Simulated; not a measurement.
# Ca2H2I2, PBE: a self-consistent calculation at fixed positions

Program: an electronic-structure code (development build), plane waves with its own PAW datasets. The cell is strained, with displaced atoms. It was generated, and needn't be a real material.

## Input

Lengths are in Å, energies in eV and positions fractional. Keys for the starting density, mixing and convergence are left out.

```yaml
crystal:
  lattice:
    - [4.012463, -0.123221, -0.070094]
    - [-0.123221, 4.2018, 0.031588]
    - [-0.153946, 0.069376, 8.915766]
  atoms:
    - { symbol: Ca, position: [0.986051, 0.504301, 0.165515] }
    - { symbol: Ca, position: [0.492884, 0.015779, 0.844765] }
    - { symbol: H, position: [0.013574, 0.998654, 0.995562] }
    - { symbol: H, position: [0.480111, 0.496847, 0.001683] }
    - { symbol: I, position: [0.01113, 0.47439, 0.661036] }
    - { symbol: I, position: [0.497146, 0.989558, 0.326637] }
kpoints:
  mp_grid: { grid: [5, 4, 2], shift: [0.5, 0.5, 0.5] }
magnetization:
  spin_polarized: false
scf:
  occupations: { method: fermi_dirac }
  lower_state_search: "off"
hamiltonian:
  pseudopotentials: { kind: paw }
  xc: pbe
basis:
  ecutwfc: 420
```

## Result

- Free energy: -18697.6407 eV per cell, -3116.2734 eV per atom (its zero depends on the PAW datasets)
- Energy extrapolated to zero smearing: -18697.6407 eV per cell
- Valence electrons: 56
- k-points at the start of the run: 20
- Spin: not polarised

Electrons near each atom are the smooth valence density's integral over a sphere (radii in Å: Ca 1.40, H 0.66, I 1.40). The spheres may overlap, only waves up to 11 Å⁻¹ are summed, and the values aren't ionic charges.

| Atom | Electrons |
|---|---|
| Ca 1 | 8.34 |
| Ca 2 | 8.33 |
| H 3 | 0.63 |
| H 4 | 0.63 |
| I 5 | 15.13 |
| I 6 | 15.15 |

Long-wave Fourier components of the smooth valence density, as its integral over the cell times exp(-iG·r), in electrons:

| h k l | d, Å | Re | Im |
|---|---|---|---|
| 0 0 1 | 8.911 | -4.09 | -0.89 |
| 0 0 2 | 4.455 | -17.5 | -0.63 |
| 0 1 0 | 4.196 | 0.10 | -1.74 |
| 1 0 0 | 4.005 | -0.04 | -1.01 |
| 0 1 1 | 3.816 | 4.17 | -9.37 |
| 0 1 -1 | 3.776 | -1.98 | 10.1 |
| 1 0 -1 | 3.701 | -2.40 | -9.28 |
| 1 0 1 | 3.608 | 0.11 | 10.1 |
| 0 1 2 | 3.076 | -2.14 | 28.5 |
| 0 1 -2 | 3.034 | 0.63 | -27.2 |
| 1 0 -2 | 3.030 | 0.55 | 27.7 |
| 1 -1 0 | 2.987 | -29.3 | 1.35 |
| 0 0 3 | 2.970 | 10.4 | 3.45 |
| 1 0 2 | 2.929 | 0.87 | -26.7 |

This state isn't known to be the ground state.
